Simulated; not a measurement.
# SnLi2Au, PBE: a self-consistent calculation at fixed positions

Program: an electronic-structure code (development build), plane waves with its own PAW datasets. The cell matches entry 1510220 of the Crystallography Open Database, at 1.015 times its volume per atom.

## Input

Lengths are in Å, energies in eV and positions fractional. Keys for the starting density, mixing and convergence are left out.

```yaml
crystal:
  lattice:
    - [0.0, 3.23492, 3.23492]
    - [3.23492, 0.0, 3.23492]
    - [3.23492, 3.23492, 0.0]
  atoms:
    - { symbol: Sn, position: [0.0, 0.0, 0.0] }
    - { symbol: Li, position: [0.5, 0.5, 0.5] }
    - { symbol: Li, position: [0.25, 0.25, 0.25] }
    - { symbol: Au, position: [0.75, 0.75, 0.75] }
kpoints:
  mp_grid: { grid: [5, 5, 5], shift: [0.0, 0.0, 0.0] }
magnetization:
  spin_polarized: false
scf:
  occupations: { method: fermi_dirac }
  lower_state_search: "off"
hamiltonian:
  pseudopotentials: { kind: paw }
  xc: pbe
basis:
  ecutwfc: 420
```

## Result

- Free energy: -19585.0966 eV per cell, -4896.2742 eV per atom (its zero depends on the PAW datasets)
- Energy extrapolated to zero smearing: -19585.0818 eV per cell
- Valence electrons: 39
- k-points at the start of the run: 10
- Spin: not polarised

Electrons near each atom are the smooth valence density's integral over a sphere (radii in Å: Sn 1.40, Li 1.40, Au 1.40). The spheres may overlap, only waves up to 11 Å⁻¹ are summed, and the values aren't ionic charges.

| Atom | Electrons |
|---|---|
| Sn 1 | 12.35 |
| Li 2 | 2.75 |
| Li 3 | 2.75 |
| Au 4 | 17.92 |

Long-wave Fourier components of the smooth valence density, as its integral over the cell times exp(-iG·r), in electrons:

| h k l | d, Å | Re | Im |
|---|---|---|---|
| 0 1 0 | 3.735 | 7.52 | 11.7 |
| 1 0 0 | 3.735 | 7.52 | 11.7 |
| 0 0 1 | 3.735 | 7.52 | 11.7 |
| 1 1 1 | 3.735 | 7.52 | -11.7 |
| 1 1 0 | 3.235 | -3.77 | 0.00 |
| 0 1 1 | 3.235 | -3.77 | 0.00 |
| 1 0 1 | 3.235 | -3.77 | 0.00 |
| 1 -1 0 | 2.287 | 17.9 | 0.00 |
| 0 1 -1 | 2.287 | 17.9 | 0.00 |
| 1 0 -1 | 2.287 | 17.9 | 0.00 |
| 1 2 1 | 2.287 | 17.9 | 0.00 |
| 2 1 1 | 2.287 | 17.9 | 0.00 |
| 1 1 2 | 2.287 | 17.9 | 0.00 |
| 0 2 1 | 1.951 | 3.56 | -5.22 |

This state isn't known to be the ground state.
